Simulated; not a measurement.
# La3In, a composed functional: a self-consistent calculation at fixed positions

Program: an electronic-structure code (development build), plane waves with its own PAW datasets. The cell is a known structure type with other elements put in, at an estimated volume, with no exact symmetry. It was generated, and needn't be a real material.

## Input

Lengths are in Å, energies in eV and positions fractional. Keys for the starting density, mixing and convergence are left out.

```yaml
crystal:
  lattice:
    - [5.20552929, 0.09373809, 0.06857067]
    - [0.09373809, 5.24251659, -0.01429992]
    - [0.06857067, -0.01429992, 5.08285672]
  atoms:
    - { symbol: La, position: [0.973802, 0.51069, 0.521266] }
    - { symbol: La, position: [0.468013, 0.012146, 0.511697] }
    - { symbol: La, position: [0.571947, 0.515571, 0.99491] }
    - { symbol: In, position: [0.97634, 0.98049, 0.990717] }
kpoints:
  mp_grid: { grid: [4, 4, 4], shift: [0.5, 0.5, 0.0] }
magnetization:
  spin_polarized: false
scf:
  occupations: { method: fermi_dirac }
  lower_state_search: "off"
hamiltonian:
  pseudopotentials: { kind: paw }
  xc: { exchange: r2scan, correlation: pbe }
basis:
  ecutwfc: 500
```

## Result

- Free energy: -24404.5895 eV per cell, -6101.1474 eV per atom (its zero depends on the PAW datasets)
- Energy extrapolated to zero smearing: -24404.5178 eV per cell
- Valence electrons: 46
- k-points at the start of the run: 32
- Spin: not polarised

Electrons near each atom are the smooth valence density's integral over a sphere (radii in Å: La 1.40, In 1.40). The spheres may overlap, only waves up to 11 Å⁻¹ are summed, and the values aren't ionic charges.

| Atom | Electrons |
|---|---|
| La 1 | 8.27 |
| La 2 | 8.21 |
| La 3 | 8.29 |
| In 4 | 11.46 |

Long-wave Fourier components of the smooth valence density, as its integral over the cell times exp(-iG·r), in electrons:

| h k l | d, Å | Re | Im |
|---|---|---|---|
| 0 1 0 | 5.240 | 3.10 | 2.01 |
| 1 0 0 | 5.202 | 3.86 | 4.68 |
| 0 0 1 | 5.081 | 3.27 | 2.42 |
| 1 1 0 | 3.760 | 2.56 | -1.66 |
| 1 0 1 | 3.685 | 3.86 | 4.48 |
| 0 1 -1 | 3.659 | 3.69 | 1.64 |
| 0 1 1 | 3.636 | 3.49 | 1.64 |
| 1 -1 0 | 3.627 | 3.72 | -4.20 |
| 1 0 -1 | 3.587 | 4.29 | 3.02 |
| 1 1 1 | 3.044 | 18.7 | 0.57 |
| 1 1 -1 | 3.001 | 18.2 | 1.11 |
| 1 -1 1 | 2.985 | 18.8 | 0.57 |
| 1 -1 -1 | 2.920 | 17.7 | 0.97 |
| 0 2 0 | 2.620 | 15.3 | 0.13 |

This state isn't known to be the ground state.
